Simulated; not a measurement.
# As2Fe2F4O4, PBE: a self-consistent calculation at fixed positions

Program: an electronic-structure code (development build), plane waves with its own PAW datasets. The cell is a slab in vacuum. It was generated, and needn't be a real material.

## Input

Lengths are in Å, energies in eV and positions fractional. Keys for the starting density, mixing and convergence are left out.

```yaml
crystal:
  lattice:
    - [5.291922, 0.0, 0.0]
    - [-1.290965, 6.022847, 0.0]
    - [0.0, 0.0, 13.917276]
  atoms:
    - { symbol: As, position: [0.264281, 0.813228, 0.199119] }
    - { symbol: As, position: [0.755574, 0.931281, 0.080728] }
    - { symbol: Fe, position: [0.0197, 0.213712, 0.305458] }
    - { symbol: Fe, position: [0.522102, 0.373192, 0.13904] }
    - { symbol: F, position: [0.179482, 0.338435, 0.059954] }
    - { symbol: F, position: [0.337342, 0.368774, 0.255809] }
    - { symbol: F, position: [0.820401, 0.396465, 0.224875] }
    - { symbol: F, position: [0.692934, 0.369907, 0.023963] }
    - { symbol: O, position: [0.982006, 0.007912, 0.197045] }
    - { symbol: O, position: [0.531694, 0.673679, 0.135878] }
    - { symbol: O, position: [0.045085, 0.733193, 0.079191] }
    - { symbol: O, position: [0.468012, 0.060787, 0.144008] }
kpoints:
  mp_grid: { grid: [4, 3, 1], shift: [0.5, 0.0, 0.0] }
magnetization:
  spin_polarized: false
scf:
  occupations: { method: fermi_dirac }
  lower_state_search: "off"
hamiltonian:
  pseudopotentials: { kind: paw }
  xc: pbe
basis:
  ecutwfc: 420
```

## Result

- Free energy: -24165.9464 eV per cell, -2013.8289 eV per atom (its zero depends on the PAW datasets)
- Energy extrapolated to zero smearing: -24165.6884 eV per cell
- Valence electrons: 114
- k-points at the start of the run: 6
- Spin: not polarised

Electrons near each atom are the smooth valence density's integral over a sphere (radii in Å: As 1.40, Fe 1.40, F 0.96, O 0.95). The spheres may overlap, only waves up to 11 Å⁻¹ are summed, and the values aren't ionic charges.

| Atom | Electrons |
|---|---|
| As 1 | 14.32 |
| As 2 | 14.00 |
| Fe 3 | 15.50 |
| Fe 4 | 16.61 |
| F 5 | 6.55 |
| F 6 | 6.72 |
| F 7 | 6.66 |
| F 8 | 6.61 |
| O 9 | 5.60 |
| O 10 | 5.71 |
| O 11 | 5.44 |
| O 12 | 5.73 |

Long-wave Fourier components of the smooth valence density, as its integral over the cell times exp(-iG·r), in electrons:

| h k l | d, Å | Re | Im |
|---|---|---|---|
| 0 0 1 | 13.917 | 51.2 | -82.5 |
| 0 0 2 | 6.959 | -22.9 | -52.4 |
| 0 1 0 | 6.023 | -0.17 | -17.8 |
| 0 1 1 | 5.527 | -15.0 | 1.48 |
| 0 1 -1 | 5.527 | 12.4 | 4.12 |
| 1 0 0 | 5.174 | -0.64 | -0.29 |
| 1 0 1 | 4.850 | -19.6 | 7.99 |
| 1 0 -1 | 4.850 | -5.63 | 10.2 |
| 0 0 3 | 4.639 | -16.3 | -8.84 |
| 0 1 2 | 4.554 | 9.36 | 6.84 |
| 0 1 -2 | 4.554 | -12.4 | 9.52 |
| 1 -1 0 | 4.408 | 9.69 | 3.92 |
| 1 -1 1 | 4.202 | 7.15 | -13.6 |
| 1 -1 -1 | 4.202 | -0.78 | -0.55 |

This state isn't known to be the ground state.
